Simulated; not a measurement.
# KAg2S2, a composed functional: a self-consistent calculation at fixed positions

Program: an electronic-structure code (development build), plane waves with its own PAW datasets. The cell is a crystal's, with a point defect. It was generated, and needn't be a real material.

## Input

Lengths are in Å, energies in eV and positions fractional. Keys for the starting density, mixing and convergence are left out.

```yaml
crystal:
  lattice:
    - [4.290359, -0.05662, 0.001925]
    - [-2.194214, 3.609222, 0.060731]
    - [0.003158, 0.116845, 6.982753]
  atoms:
    - { symbol: K, position: [0.996191, 0.993429, 0.000746] }
    - { symbol: Ag, position: [0.319213, 0.619372, 0.615169] }
    - { symbol: Ag, position: [0.677392, 0.320031, 0.367205] }
    - { symbol: S, position: [0.353378, 0.688156, 0.255016] }
    - { symbol: S, position: [0.66639, 0.322767, 0.748079] }
kpoints:
  mp_grid: { grid: [5, 5, 3], shift: [0.0, 0.5, 0.0] }
magnetization:
  spin_polarized: false
scf:
  occupations: { method: fermi_dirac, width: 0.0152 }
  lower_state_search: "off"
hamiltonian:
  pseudopotentials: { kind: paw }
  xc:
    exchange: { pbe: { weight: 1.0, kappa: 0.55, mu: 0.1476 } }
    correlation: lyp
basis:
  ecutwfc: 420
```

## Result

- Free energy: -18348.3916 eV per cell, -3669.6783 eV per atom (its zero depends on the PAW datasets)
- Energy extrapolated to zero smearing: -18348.3898 eV per cell
- Valence electrons: 59
- k-points at the start of the run: 38
- Spin: not polarised

Electrons near each atom are the smooth valence density's integral over a sphere (radii in Å: K 1.40, Ag 1.40, S 1.32). The spheres may overlap, only waves up to 11 Å⁻¹ are summed, and the values aren't ionic charges.

| Atom | Electrons |
|---|---|
| K 1 | 7.93 |
| Ag 2 | 18.07 |
| Ag 3 | 18.10 |
| S 4 | 5.34 |
| S 5 | 5.27 |

Long-wave Fourier components of the smooth valence density, as its integral over the cell times exp(-iG·r), in electrons:

| h k l | d, Å | Re | Im |
|---|---|---|---|
| 0 0 1 | 6.980 | -17.1 | -1.39 |
| 1 -1 0 | 3.724 | -11.2 | 2.44 |
| 1 0 0 | 3.636 | -10.2 | 0.25 |
| 0 1 0 | 3.578 | -13.2 | -2.81 |
| 0 0 2 | 3.490 | -0.52 | 0.10 |
| 1 -1 -1 | 3.308 | 25.4 | -5.98 |
| 1 -1 1 | 3.263 | 3.13 | 0.60 |
| 1 0 1 | 3.250 | 25.5 | 2.12 |
| 0 1 1 | 3.229 | 6.97 | -0.98 |
| 1 0 -1 | 3.200 | 1.61 | 0.29 |
| 0 1 -1 | 3.141 | 25.6 | 3.83 |
| 1 -1 -2 | 2.567 | -12.4 | 5.60 |
| 0 1 2 | 2.542 | 22.5 | 5.28 |
| 1 0 2 | 2.542 | -13.5 | -2.55 |

This state isn't known to be the ground state.
